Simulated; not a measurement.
# PrAg2Si2, r2SCAN +U: a self-consistent calculation at fixed positions

Program: an electronic-structure code (development build), plane waves with its own PAW datasets. The cell is strained, with displaced atoms. It was generated, and needn't be a real material.

## Input

Lengths are in Å, energies in eV and positions fractional. Keys for the starting density, mixing and convergence are left out.

```yaml
crystal:
  lattice:
    - [0.034809, 4.328866, -0.010801]
    - [4.362238, 0.034809, 0.053828]
    - [2.130651, 2.195456, -5.517649]
  atoms:
    - { symbol: Pr, position: [0.021258, 0.974706, 0.008787] }
    - { symbol: Ag, position: [0.774564, 0.255349, 0.517268] }
    - { symbol: Ag, position: [0.263064, 0.774595, 0.440499] }
    - { symbol: Si, position: [0.355162, 0.34114, 0.243332] }
    - { symbol: Si, position: [0.67026, 0.643162, 0.716163] }
kpoints:
  mp_grid: { grid: [5, 5, 3], shift: [0.5, 0.5, 0.5] }
magnetization:
  spin_polarized: false
scf:
  occupations: { method: fermi_dirac, width: 0.1346 }
hamiltonian:
  pseudopotentials: { kind: paw }
  xc: r2scan
  hubbard:
    projectors: all-electron-ortho-atomic
    sites: [{ species: Pr, l: f, u: 7.11, j: 0.49 }]
basis:
  ecutwfc: 500
```

## Result

- Free energy: -23432.8899 eV per cell, -4686.5780 eV per atom (its zero depends on the PAW datasets)
- Energy extrapolated to zero smearing: -23432.8475 eV per cell
- Valence electrons: 59
- k-points at the start of the run: 38
- Spin: not polarised

Electrons near each atom are the smooth valence density's integral over a sphere (radii in Å: Pr 1.40, Ag 1.40, Si 1.40). The spheres may overlap, only waves up to 11 Å⁻¹ are summed, and the values aren't ionic charges.

| Atom | Electrons |
|---|---|
| Pr 1 | 10.26 |
| Ag 2 | 18.34 |
| Ag 3 | 18.36 |
| Si 4 | 3.41 |
| Si 5 | 3.34 |

Eigenvalues of the Hubbard occupation matrices (for one spin):

- Pr 1 4f: 0.00 0.00 0.00 0.00 0.01 0.01 1.00

Long-wave Fourier components of the smooth valence density, as its integral over the cell times exp(-iG·r), in electrons:

| h k l | d, Å | Re | Im |
|---|---|---|---|
| 0 0 1 | 5.538 | -22.8 | -4.89 |
| 0 1 0 | 4.092 | 7.17 | 0.96 |
| 1 0 1 | 4.039 | -3.76 | -1.75 |
| 1 0 0 | 4.024 | 6.53 | -0.99 |
| 0 1 1 | 4.024 | 10.0 | 0.47 |
| 1 1 1 | 3.097 | -17.3 | 2.08 |
| 1 -1 0 | 3.048 | -18.0 | -1.29 |
| 0 1 -1 | 2.853 | -0.50 | 2.61 |
| 1 0 2 | 2.816 | 17.8 | 0.75 |
| 1 0 -1 | 2.802 | 11.2 | -1.91 |
| 0 1 2 | 2.784 | -3.64 | -1.08 |
| 0 0 2 | 2.769 | 23.5 | 4.51 |
| 1 1 0 | 2.719 | 27.0 | -4.80 |
| 1 -1 1 | 2.694 | 26.0 | 0.81 |

A later search on this cell and these settings reached a lower state, so the state above isn't the ground state.
